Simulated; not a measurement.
# B2Pt6Na2, PBE: a self-consistent calculation at fixed positions

Program: an electronic-structure code (development build), plane waves with its own PAW datasets. The cell matches entry 1511249 of the Crystallography Open Database, at 1.038 times its volume per atom.

## Input

Lengths are in Å, energies in eV and positions fractional. Keys for the starting density, mixing and convergence are left out.

```yaml
crystal:
  lattice:
    - [2.808546, 4.864542, 0.0]
    - [-2.808546, 4.864542, 0.0]
    - [0.0, 0.0, 5.57355]
  atoms:
    - { symbol: B, position: [0.3333, 0.3334, 0.5] }
    - { symbol: B, position: [0.6666, 0.6667, 0.5] }
    - { symbol: Pt, position: [0.5, 0.5, 0.2422] }
    - { symbol: Pt, position: [0.5, 0.0, 0.2422] }
    - { symbol: Pt, position: [0.0, 0.5, 0.2422] }
    - { symbol: Pt, position: [0.0, 0.5, 0.7578] }
    - { symbol: Pt, position: [0.5, 0.0, 0.7578] }
    - { symbol: Pt, position: [0.5, 0.5, 0.7578] }
    - { symbol: Na, position: [0.0, 0.0, 0.0] }
    - { symbol: Na, position: [0.0, 0.0, 0.5] }
kpoints:
  mp_grid: { grid: [4, 4, 3], shift: [0.0, 0.0, 0.0] }
magnetization:
  spin_polarized: false
scf:
  occupations: { method: fermi_dirac }
  lower_state_search: "off"
hamiltonian:
  pseudopotentials: { kind: paw }
  xc: pbe
basis:
  ecutwfc: 420
```

## Result

- Free energy: -78427.4967 eV per cell, -7842.7497 eV per atom (its zero depends on the PAW datasets)
- Energy extrapolated to zero smearing: -78427.4648 eV per cell
- Valence electrons: 132
- k-points at the start of the run: 14
- Spin: not polarised

Electrons near each atom are the smooth valence density's integral over a sphere (radii in Å: B 1.15, Pt 1.40, Na 1.40). The spheres may overlap, only waves up to 11 Å⁻¹ are summed, and the values aren't ionic charges.

| Atom | Electrons |
|---|---|
| B 1 | 3.26 |
| B 2 | 3.26 |
| Pt 3 | 17.12 |
| Pt 4 | 17.12 |
| Pt 5 | 17.12 |
| Pt 6 | 17.12 |
| Pt 7 | 17.12 |
| Pt 8 | 17.12 |
| Na 9 | 8.42 |
| Na 10 | 8.38 |

Long-wave Fourier components of the smooth valence density, as its integral over the cell times exp(-iG·r), in electrons:

| h k l | d, Å | Re | Im |
|---|---|---|---|
| 0 0 1 | 5.574 | -0.16 | 0.00 |
| 0 1 0 | 4.864 | -15.9 | 0.00 |
| 1 0 0 | 4.864 | -15.9 | 0.00 |
| 1 1 0 | 4.864 | -15.9 | 0.00 |
| 0 1 1 | 3.665 | 0.54 | 0.00 |
| 0 1 -1 | 3.665 | 0.54 | 0.00 |
| 1 0 1 | 3.665 | 0.54 | 0.00 |
| 1 0 -1 | 3.665 | 0.54 | 0.00 |
| 1 1 1 | 3.665 | 0.54 | 0.00 |
| 1 1 -1 | 3.665 | 0.54 | 0.00 |
| 1 -1 0 | 2.808 | -5.26 | 0.00 |
| 1 2 0 | 2.808 | -5.26 | 0.00 |
| 2 1 0 | 2.808 | -5.26 | 0.00 |
| 0 0 2 | 2.787 | -44.8 | 0.00 |

This state isn't known to be the ground state.
